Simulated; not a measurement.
# O, r2SCAN: a self-consistent calculation at fixed positions

Program: an electronic-structure code (development build), plane waves with its own PAW datasets. The system is an isolated atom, molecule or cluster in a periodic box.

## Input

Lengths are in Å, energies in eV and positions fractional. Keys for the starting density, mixing and convergence are left out.

```yaml
crystal:
  lattice:
    - [8.584185, 0.0, 0.0]
    - [0.0, 10.569843, 0.0]
    - [0.0, 0.0, 9.623407]
  atoms:
    - { symbol: O, position: [0.701164, 0.114624, 0.218426] }
kpoints:
  mp_grid: { grid: [1, 1, 1], shift: [0.0, 0.0, 0.0] }
magnetization:
  spin_polarized: false
scf:
  occupations: { method: fermi_dirac }
  lower_state_search: "off"
hamiltonian:
  pseudopotentials: { kind: paw }
  xc: r2scan
basis:
  ecutwfc: 500
```

## Result

- Free energy: -560.6442 eV per cell, -560.6442 eV per atom (its zero depends on the PAW datasets)
- Energy extrapolated to zero smearing: -560.4532 eV per cell
- Valence electrons: 6
- k-points at the start of the run: 1
- Spin: not polarised

Electrons near each atom are the smooth valence density's integral over a sphere (radii in Å: O 0.95). The spheres may overlap, only waves up to 11 Å⁻¹ are summed, and the values aren't ionic charges.

| Atom | Electrons |
|---|---|
| O 1 | 5.02 |

Long-wave Fourier components of the smooth valence density, as its integral over the cell times exp(-iG·r), in electrons:

| h k l | d, Å | Re | Im |
|---|---|---|---|
| 0 1 0 | 10.570 | 4.37 | -3.84 |
| 0 0 1 | 9.623 | 1.14 | -5.66 |
| 1 0 0 | 8.584 | -1.73 | 5.45 |
| 0 1 1 | 7.116 | -2.79 | -4.86 |
| 0 1 -1 | 7.116 | 4.45 | 3.40 |
| 1 1 0 | 6.663 | 2.23 | 5.08 |
| 1 -1 0 | 6.663 | -4.75 | 2.87 |
| 1 0 1 | 6.406 | 4.83 | 2.67 |
| 1 0 -1 | 6.406 | -5.48 | -0.60 |
| 1 1 1 | 5.478 | 5.23 | -1.14 |
| 1 1 -1 | 5.478 | -4.38 | 3.07 |
| 1 -1 1 | 5.478 | 1.81 | 5.04 |
| 1 -1 -1 | 5.478 | -3.62 | -3.94 |
| 0 2 0 | 5.285 | 0.69 | -5.26 |

This state isn't known to be the ground state.
